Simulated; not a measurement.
# Se2O8Os2Co4, a composed functional: a self-consistent calculation at fixed positions

Program: an electronic-structure code (development build), plane waves with its own PAW datasets. The cell is a known structure type with other elements put in, at an estimated volume. It was generated, and needn't be a real material.

## Input

Lengths are in Å, energies in eV and positions fractional. Keys for the starting density, mixing and convergence are left out.

```yaml
crystal:
  lattice:
    - [6.74827631, 0.0, 0.0]
    - [0.0, 6.46677103, 0.0]
    - [-0.0945548, 0.0, 4.83665069]
  atoms:
    - { symbol: Se, position: [0.2414, 0.25, 0.8378] }
    - { symbol: Se, position: [0.7586, 0.75, 0.1622] }
    - { symbol: O, position: [0.4494, 0.75, 0.6683] }
    - { symbol: O, position: [0.5506, 0.25, 0.3317] }
    - { symbol: Os, position: [0.2373, 0.75, 0.5088] }
    - { symbol: Os, position: [0.7627, 0.25, 0.4912] }
    - { symbol: O, position: [0.0641, 0.75, 0.7567] }
    - { symbol: O, position: [0.9359, 0.25, 0.2433] }
    - { symbol: O, position: [0.1987, 0.5448, 0.3086] }
    - { symbol: O, position: [0.8013, 0.0448, 0.6914] }
    - { symbol: O, position: [0.8013, 0.4552, 0.6914] }
    - { symbol: O, position: [0.1987, 0.9552, 0.3086] }
    - { symbol: Co, position: [0.0, 0.0, 0.0] }
    - { symbol: Co, position: [0.0, 0.5, 0.0] }
    - { symbol: Co, position: [0.2736, 0.25, 0.3535] }
    - { symbol: Co, position: [0.7264, 0.75, 0.6465] }
kpoints:
  mp_grid: { grid: [3, 3, 4], shift: [0.0, 0.5, 0.0] }
magnetization:
  spin_polarized: false
scf:
  occupations: { method: fermi_dirac, width: 0.0254 }
  lower_state_search: "off"
hamiltonian:
  pseudopotentials: { kind: paw }
  xc:
    exchange: { pbe: { weight: 1.0, kappa: 1.11, mu: 0.183 } }
    correlation: { pbe: { weight: 1.0, beta: 0.0858 } }
basis:
  ecutwfc: 420
```

## Result

- Free energy: -58483.6042 eV per cell, -3655.2253 eV per atom (its zero depends on the PAW datasets)
- Energy extrapolated to zero smearing: -58483.5926 eV per cell
- Valence electrons: 180
- k-points at the start of the run: 14
- Spin: not polarised

Electrons near each atom are the smooth valence density's integral over a sphere (radii in Å: Se 1.40, O 0.95, Os 1.40, Co 1.39). The spheres may overlap, only waves up to 11 Å⁻¹ are summed, and the values aren't ionic charges.

| Atom | Electrons |
|---|---|
| Se 1 | 15.19 |
| Se 2 | 15.19 |
| O 3 | 6.00 |
| O 4 | 6.00 |
| Os 5 | 17.97 |
| Os 6 | 17.97 |
| O 7 | 5.90 |
| O 8 | 5.90 |
| O 9 | 5.95 |
| O 10 | 5.95 |
| O 11 | 5.95 |
| O 12 | 5.95 |
| Co 13 | 16.99 |
| Co 14 | 16.99 |
| Co 15 | 17.10 |
| Co 16 | 17.10 |

Long-wave Fourier components of the smooth valence density, as its integral over the cell times exp(-iG·r), in electrons:

| h k l | d, Å | Re | Im |
|---|---|---|---|
| 1 0 0 | 6.747 | 37.6 | 0.00 |
| 0 0 1 | 4.837 | -10.9 | 0.00 |
| 1 1 0 | 4.669 | -18.9 | 0.00 |
| 1 -1 0 | 4.669 | 18.9 | 0.00 |
| 1 0 -1 | 3.968 | 42.8 | 0.00 |
| 1 0 1 | 3.895 | 21.8 | 0.00 |
| 0 1 1 | 3.873 | -15.5 | 0.00 |
| 0 1 -1 | 3.873 | 15.5 | 0.00 |
| 1 1 -1 | 3.382 | -23.9 | 0.00 |
| 1 -1 -1 | 3.382 | 23.9 | 0.00 |
| 2 0 0 | 3.373 | -42.5 | 0.00 |
| 1 1 1 | 3.337 | -13.9 | 0.00 |
| 1 -1 1 | 3.337 | 13.9 | 0.00 |
| 0 2 0 | 3.233 | -44.6 | 0.00 |

This state isn't known to be the ground state.
